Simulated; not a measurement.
# Rh4Lu2Si4, PBE: a self-consistent calculation at fixed positions

Program: an electronic-structure code (development build), plane waves with its own PAW datasets. The cell is strained, with displaced atoms. It was generated, and needn't be a real material.

## Input

Lengths are in Å, energies in eV and positions fractional. Keys for the starting density, mixing and convergence are left out.

```yaml
crystal:
  lattice:
    - [0.000866, 8.056016, -0.219441]
    - [3.895125, 0.000433, 0.046198]
    - [1.890782, 2.149588, -5.137693]
  atoms:
    - { symbol: Rh, position: [0.376309, 0.256352, 0.503332] }
    - { symbol: Rh, position: [0.884443, 0.258874, 0.493772] }
    - { symbol: Rh, position: [0.117053, 0.725581, 0.498066] }
    - { symbol: Rh, position: [0.627417, 0.739319, 0.503656] }
    - { symbol: Lu, position: [0.000445, 0.005768, 0.006991] }
    - { symbol: Lu, position: [0.481557, 0.980635, 0.037912] }
    - { symbol: Si, position: [0.189038, 0.358605, 0.260789] }
    - { symbol: Si, position: [0.680398, 0.35856, 0.253392] }
    - { symbol: Si, position: [0.323621, 0.658383, 0.706507] }
    - { symbol: Si, position: [0.819171, 0.626137, 0.71872] }
kpoints:
  mp_grid: { grid: [3, 5, 4], shift: [0.0, 0.5, 0.0] }
magnetization:
  spin_polarized: false
scf:
  occupations: { method: fermi_dirac }
  lower_state_search: "off"
hamiltonian:
  pseudopotentials: { kind: paw }
  xc: pbe
basis:
  ecutwfc: 420
```

## Result

- Free energy: -57628.2285 eV per cell, -5762.8229 eV per atom (its zero depends on the PAW datasets)
- Energy extrapolated to zero smearing: -57628.1562 eV per cell
- Valence electrons: 134
- k-points at the start of the run: 31
- Spin: not polarised

Electrons near each atom are the smooth valence density's integral over a sphere (radii in Å: Rh 1.40, Lu 1.40, Si 1.40). The spheres may overlap, only waves up to 11 Å⁻¹ are summed, and the values aren't ionic charges.

| Atom | Electrons |
|---|---|
| Rh 1 | 16.90 |
| Rh 2 | 16.82 |
| Rh 3 | 16.88 |
| Rh 4 | 16.78 |
| Lu 5 | 22.80 |
| Lu 6 | 22.84 |
| Si 7 | 4.15 |
| Si 8 | 3.96 |
| Si 9 | 4.29 |
| Si 10 | 4.31 |

Long-wave Fourier components of the smooth valence density, as its integral over the cell times exp(-iG·r), in electrons:

| h k l | d, Å | Re | Im |
|---|---|---|---|
| 1 0 0 | 7.352 | 1.17 | -2.62 |
| 1 0 1 | 5.337 | -0.88 | 0.87 |
| 0 0 1 | 5.099 | -16.6 | -6.26 |
| 2 0 1 | 3.813 | 31.6 | -1.40 |
| 2 0 0 | 3.676 | 35.6 | 4.45 |
| 0 1 0 | 3.666 | 29.6 | 1.45 |
| 0 1 1 | 3.611 | 36.6 | -3.99 |
| 1 0 -1 | 3.562 | 0.10 | -4.91 |
| 1 -1 0 | 3.479 | -0.06 | 1.08 |
| 1 1 1 | 3.458 | 2.14 | -2.78 |
| 1 1 0 | 3.113 | -1.36 | -4.48 |
| 1 -1 -1 | 3.060 | 0.06 | -3.76 |
| 2 1 1 | 2.800 | -3.81 | 0.04 |
| 2 -1 0 | 2.797 | -4.15 | 4.10 |

This state isn't known to be the ground state.
